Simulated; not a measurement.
# Li2S2O6F2, PBE: a self-consistent calculation at fixed positions

Program: an electronic-structure code (development build), plane waves with its own PAW datasets. The cell is a slab in vacuum. It was generated, and needn't be a real material.

## Input

Lengths are in Å, energies in eV and positions fractional. Keys for the starting density, mixing and convergence are left out.

```yaml
crystal:
  lattice:
    - [4.987081, 0.0, 0.0]
    - [-0.000652, 5.732146, 0.0]
    - [0.0, 0.0, 22.49430359]
  atoms:
    - { symbol: Li, position: [0.015228, 0.218086, 0.42445021] }
    - { symbol: Li, position: [0.007574, 0.874155, 0.52007418] }
    - { symbol: S, position: [0.737521, 0.372378, 0.54267853] }
    - { symbol: S, position: [0.26935, 0.717531, 0.39618331] }
    - { symbol: O, position: [0.780426, 0.592562, 0.52946254] }
    - { symbol: O, position: [0.211661, 0.874444, 0.58950179] }
    - { symbol: O, position: [0.230267, 0.480612, 0.41665748] }
    - { symbol: O, position: [0.773612, 0.313066, 0.60381669] }
    - { symbol: F, position: [0.421428, 0.353173, 0.54130326] }
    - { symbol: F, position: [0.589881, 0.735353, 0.40125822] }
    - { symbol: O, position: [0.817867, 0.189912, 0.50651345] }
    - { symbol: O, position: [0.171644, 0.898335, 0.43665311] }
kpoints:
  mp_grid: { grid: [4, 3, 1], shift: [0.5, 0.0, 0.0] }
magnetization:
  spin_polarized: false
scf:
  occupations: { method: fermi_dirac }
hamiltonian:
  pseudopotentials: { kind: paw }
  xc: pbe
basis:
  ecutwfc: 420
efield:
  axis: 3
  dipole_correction: true
```

## Result

- Free energy: -7227.4959 eV per cell, -602.2913 eV per atom (its zero depends on the PAW datasets)
- Energy extrapolated to zero smearing: -7227.2871 eV per cell
- Valence electrons: 68
- k-points at the start of the run: 6
- Spin: not polarised

Electrons near each atom are the smooth valence density's integral over a sphere (radii in Å: Li 1.40, S 1.32, O 0.95, F 0.96). The spheres may overlap, only waves up to 11 Å⁻¹ are summed, and the values aren't ionic charges.

| Atom | Electrons |
|---|---|
| Li 1 | 3.09 |
| Li 2 | 3.37 |
| S 3 | 11.44 |
| S 4 | 8.57 |
| O 5 | 6.18 |
| O 6 | 5.16 |
| O 7 | 5.97 |
| O 8 | 5.90 |
| F 9 | 6.83 |
| F 10 | 6.79 |
| O 11 | 6.09 |
| O 12 | 5.96 |

Long-wave Fourier components of the smooth valence density, as its integral over the cell times exp(-iG·r), in electrons:

| h k l | d, Å | Re | Im |
|---|---|---|---|
| 0 0 1 | 22.494 | -60.6 | -2.27 |
| 0 0 2 | 11.247 | 41.2 | 2.80 |
| 0 0 3 | 7.498 | -17.0 | -0.77 |
| 0 1 0 | 5.732 | -8.29 | 1.30 |
| 0 0 4 | 5.624 | -3.83 | -3.40 |
| 0 1 1 | 5.555 | 16.5 | 0.23 |
| 0 1 -1 | 5.555 | -1.63 | -0.03 |
| 0 1 2 | 5.107 | -19.6 | -3.15 |
| 0 1 -2 | 5.107 | 9.29 | -4.07 |
| 1 0 0 | 4.987 | 1.33 | 0.08 |
| 1 0 1 | 4.869 | -8.82 | 0.27 |
| 1 0 -1 | 4.869 | 5.45 | -2.30 |
| 1 0 2 | 4.559 | 14.5 | 2.08 |
| 1 0 -2 | 4.559 | -9.41 | 4.88 |

This state isn't known to be the ground state.
